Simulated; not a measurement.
# Au9Mn4Ag, a composed functional +U: a self-consistent calculation at fixed positions

Program: an electronic-structure code (development build), plane waves with its own PAW datasets. The cell is a crystal's, with a point defect. It was generated, and needn't be a real material.

## Input

Lengths are in Å, energies in eV and positions fractional. Keys for the starting density, mixing and convergence are left out.

```yaml
crystal:
  lattice:
    - [9.207619, -0.255001, 0.073416]
    - [-0.109738, 3.812134, -0.050701]
    - [-0.80291, -0.058699, 6.097666]
  atoms:
    - { symbol: Au, position: [0.431506, 0.968871, 0.267403] }
    - { symbol: Au, position: [0.920648, 0.472277, 0.293768] }
    - { symbol: Mn, position: [0.50268, 0.489344, 0.998362] }
    - { symbol: Au, position: [0.567075, 0.008843, 0.702099] }
    - { symbol: Au, position: [0.216528, 0.497031, 0.139687] }
    - { symbol: Mn, position: [0.004464, 0.994521, 0.995768] }
    - { symbol: Au, position: [0.288584, 0.00499, 0.860604] }
    - { symbol: Au, position: [0.075377, 0.502503, 0.704359] }
    - { symbol: Au, position: [0.709662, 0.011026, 0.125511] }
    - { symbol: Mn, position: [0.649437, 0.480117, 0.434454] }
    - { symbol: Mn, position: [0.148436, 0.973985, 0.419291] }
    - { symbol: Au, position: [0.356306, 0.51129, 0.564794] }
    - { symbol: Ag, position: [0.858869, 0.966341, 0.594101] }
    - { symbol: Au, position: [0.783275, 0.489981, 0.855539] }
kpoints:
  mp_grid: { grid: [2, 5, 3], shift: [0.5, 0.0, 0.0] }
magnetization:
  spin_polarized: false
scf:
  occupations: { method: cold, width: 0.034 }
  lower_state_search: "off"
hamiltonian:
  pseudopotentials: { kind: paw }
  xc: { exchange: pbe, correlation: lyp }
  hubbard:
    projectors: all-electron-ortho-atomic
    sites: [{ species: Mn, l: d, u_eff: 6.24 }]
basis:
  ecutwfc: 420
```

## Result

- Free energy: -141373.4219 eV per cell, -10098.1016 eV per atom (its zero depends on the PAW datasets)
- Energy extrapolated to zero smearing: -141373.4210 eV per cell
- Valence electrons: 250
- k-points at the start of the run: 15
- Spin: not polarised

Electrons near each atom are the smooth valence density's integral over a sphere (radii in Å: Au 1.40, Mn 1.40, Ag 1.40). The spheres may overlap, only waves up to 11 Å⁻¹ are summed, and the values aren't ionic charges.

| Atom | Electrons |
|---|---|
| Au 1 | 18.14 |
| Au 2 | 18.05 |
| Mn 3 | 14.49 |
| Au 4 | 18.11 |
| Au 5 | 18.14 |
| Mn 6 | 14.40 |
| Au 7 | 18.13 |
| Au 8 | 18.07 |
| Au 9 | 18.12 |
| Mn 10 | 14.43 |
| Mn 11 | 14.42 |
| Au 12 | 18.10 |
| Ag 13 | 18.40 |
| Au 14 | 18.16 |

Eigenvalues of the Hubbard occupation matrices (for one spin):

- Mn 3 3d: 0.05 0.07 0.93 0.94 0.96
- Mn 6 3d: 0.04 0.06 0.93 0.94 0.96
- Mn 10 3d: 0.04 0.06 0.93 0.95 0.96
- Mn 11 3d: 0.05 0.06 0.93 0.94 0.96

Long-wave Fourier components of the smooth valence density, as its integral over the cell times exp(-iG·r), in electrons:

| h k l | d, Å | Re | Im |
|---|---|---|---|
| 1 0 0 | 9.126 | -1.90 | 0.03 |
| 0 0 1 | 6.102 | 0.77 | 5.18 |
| 1 0 -1 | 5.390 | 0.68 | -2.21 |
| 1 0 1 | 4.806 | -5.15 | 1.62 |
| 2 0 0 | 4.563 | -6.36 | 5.26 |
| 2 0 -1 | 3.892 | -6.05 | -3.93 |
| 0 1 0 | 3.807 | 0.21 | 1.32 |
| 1 -1 0 | 3.590 | -11.3 | 1.16 |
| 2 0 1 | 3.455 | -4.12 | -3.66 |
| 1 1 0 | 3.442 | -1.32 | 2.99 |
| 0 1 -1 | 3.268 | 4.84 | -6.60 |
| 0 1 1 | 3.192 | 3.41 | -3.06 |
| 1 -1 -1 | 3.127 | -2.35 | -6.97 |
| 1 1 -1 | 3.092 | 4.80 | -1.26 |

A later search on this cell and these settings reached a state 11 meV per atom lower, so the state above isn't the ground state.
